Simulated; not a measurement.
# Sb2F6, PBE: a self-consistent calculation at fixed positions

Program: an electronic-structure code (development build), plane waves with its own PAW datasets. The cell is strained, with displaced atoms. It was generated, and needn't be a real material. It carries a charge of +1 e.

## Input

Lengths are in Å, energies in eV and positions fractional. Keys for the starting density, mixing and convergence are left out.

```yaml
crystal:
  lattice:
    - [2.474798, 3.662498, -0.034195]
    - [2.372454, -3.594588, 0.017041]
    - [0.025159, 0.049863, -7.04749]
  atoms:
    - { symbol: Sb, position: [0.201151, 0.742729, 0.739101], spin: 0.125 }
    - { symbol: Sb, position: [0.799041, 0.203108, 0.243968], spin: 0.125 }
    - { symbol: F, position: [0.580341, 0.713485, 0.746109], spin: 0.125 }
    - { symbol: F, position: [0.703368, 0.602405, 0.253052], spin: 0.125 }
    - { symbol: F, position: [0.038517, 0.418773, 0.922933], spin: 0.125 }
    - { symbol: F, position: [0.013095, 0.41707, 0.577262], spin: 0.125 }
    - { symbol: F, position: [0.438466, 0.016285, 0.053434], spin: 0.125 }
    - { symbol: F, position: [0.436033, 0.028304, 0.425371], spin: 0.125 }
kpoints:
  mp_grid: { grid: [5, 5, 3], shift: [0.0, 0.0, 0.5] }
magnetization:
  spin_polarized: true
scf:
  occupations: { method: fermi_dirac, width: 0.0235 }
hamiltonian:
  pseudopotentials: { kind: paw }
  xc: pbe
basis:
  ecutwfc: 420
total_charge: 1.0
```

## Result

- Free energy: -17823.0723 eV per cell, -2227.8840 eV per atom (its zero depends on the PAW datasets)
- Energy extrapolated to zero smearing: -17823.0689 eV per cell
- Valence electrons: 71
- k-points at the start of the run: 38
- Spin: collinear, with every site's spin moment under 0.01 μB

Electrons near each atom are the smooth valence density's integral over a sphere (radii in Å: Sb 1.40, F 0.96). The spheres may overlap, only waves up to 11 Å⁻¹ are summed, and the values aren't ionic charges.

| Atom | Electrons |
|---|---|
| Sb 1 | 14.28 |
| Sb 2 | 13.11 |
| F 3 | 6.82 |
| F 4 | 6.71 |
| F 5 | 6.76 |
| F 6 | 6.81 |
| F 7 | 6.67 |
| F 8 | 6.69 |

Long-wave Fourier components of the smooth valence density, as the integral over the cell of the density times exp(-iG·r), in electrons:

| h k l | d, Å | Re | Im |
|---|---|---|---|
| 0 0 1 | 7.047 | -0.29 | 0.92 |
| 1 0 0 | 4.083 | -0.05 | 2.09 |
| 0 1 0 | 3.978 | -2.20 | 2.28 |
| 1 -1 0 | 3.627 | -28.2 | 5.28 |
| 1 0 1 | 3.554 | 20.0 | 6.07 |
| 0 0 2 | 3.523 | -16.3 | -1.04 |
| 1 0 -1 | 3.512 | -20.7 | -6.16 |
| 0 1 -1 | 3.467 | 19.5 | 8.24 |
| 0 1 1 | 3.461 | -18.3 | -9.86 |
| 1 -1 1 | 3.244 | -5.38 | -1.25 |
| 1 -1 -1 | 3.207 | 5.57 | 3.59 |
| 1 0 2 | 2.686 | 0.66 | -12.3 |
| 1 0 -2 | 2.650 | -0.40 | -9.54 |
| 0 1 -2 | 2.640 | 4.02 | -12.6 |

This state isn't known to be the ground state.
